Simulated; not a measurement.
# S3Nb3FeO3Ba, a composed functional: a self-consistent calculation at fixed positions

Program: an electronic-structure code (development build), plane waves with its own PAW datasets. The cell is a stack of two films. It was generated, and needn't be a real material.

## Input

Lengths are in Å, energies in eV and positions fractional. Keys for the starting density, mixing and convergence are left out.

```yaml
crystal:
  lattice:
    - [3.645325, -0.012524, -0.011405]
    - [0.012269, -3.585829, -0.022025]
    - [-0.039929, 0.078712, 12.929774]
  atoms:
    - { symbol: S, position: [0.953099, 0.587536, 0.059115] }
    - { symbol: S, position: [0.443098, 0.670913, 0.234859] }
    - { symbol: S, position: [0.962855, 0.613229, 0.418905] }
    - { symbol: Nb, position: [0.488998, 0.132581, 0.112888], spin: 1.0 }
    - { symbol: Nb, position: [0.023708, 0.180979, 0.299203], spin: -1.0 }
    - { symbol: Nb, position: [0.47787, 0.12071, 0.490251], spin: 1.0 }
    - { symbol: Fe, position: [0.553832, 0.922023, 0.863356], spin: -4.0 }
    - { symbol: O, position: [0.547919, 0.42582, 0.860034] }
    - { symbol: O, position: [0.061533, 0.949223, 0.875308] }
    - { symbol: O, position: [0.584755, 0.928662, 0.682757] }
    - { symbol: Ba, position: [0.003049, 0.403518, 0.680678] }
kpoints:
  mp_grid: { grid: [5, 5, 2], shift: [0.0, 0.0, 0.5] }
magnetization:
  spin_polarized: true
scf:
  occupations: { method: fermi_dirac, width: 0.0137 }
hamiltonian:
  pseudopotentials: { kind: paw }
  xc: { exchange: r2scan, correlation: pbe }
basis:
  ecutwfc: 500
```

## Result

- Free energy: -28564.3651 eV per cell, -2596.7605 eV per atom (its zero depends on the PAW datasets)
- Energy extrapolated to zero smearing: -28564.3639 eV per cell
- Valence electrons: 101
- k-points at the start of the run: 25
- Spin: collinear
- Total spin moment of the cell: about -2.5 μB

Electrons near each atom are the smooth valence density's integral over a sphere (radii in Å: S 1.32, Nb 1.40, Fe 1.40, O 0.95, Ba 1.40). The spheres may overlap, only waves up to 11 Å⁻¹ are summed, and the values aren't ionic charges. The spin moments are the program's own, from other spheres that don't overlap.

| Atom | Electrons | Spin moment, μB |
|---|---|---|
| S 1 | 5.45 | -0.05 |
| S 2 | 5.81 | 0.01 |
| S 3 | 5.78 | -0.02 |
| Nb 4 | 11.42 | 0.36 |
| Nb 5 | 11.61 | -0.21 |
| Nb 6 | 11.16 | 0.82 |
| Fe 7 | 16.82 | -2.94 |
| O 8 | 5.77 | -0.24 |
| O 9 | 5.72 | -0.25 |
| O 10 | 5.71 | -0.06 |
| Ba 11 | 7.58 | 0.02 |

Long-wave Fourier components of the smooth valence density, as its integral over the cell times exp(-iG·r), in electrons:

| h k l | d, Å | Re | Im |
|---|---|---|---|
| 0 0 1 | 12.929 | 5.95 | 3.16 |
| 0 0 2 | 6.464 | -6.98 | 12.4 |
| 0 0 3 | 4.310 | -14.8 | 2.55 |
| 1 0 0 | 3.645 | -15.9 | 3.80 |
| 0 1 0 | 3.586 | 19.2 | -7.33 |
| 1 0 -1 | 3.514 | -0.87 | 12.7 |
| 1 0 1 | 3.503 | -14.9 | -7.88 |
| 0 1 -1 | 3.466 | 13.5 | 1.26 |
| 0 1 1 | 3.444 | -6.05 | 12.2 |
| 0 0 4 | 3.232 | -17.6 | -2.59 |
| 1 0 -2 | 3.184 | -3.49 | -1.17 |
| 1 0 2 | 3.167 | -6.44 | 0.08 |
| 0 1 -2 | 3.152 | 5.91 | -8.36 |
| 0 1 2 | 3.119 | -5.44 | 6.06 |

This state isn't known to be the ground state.
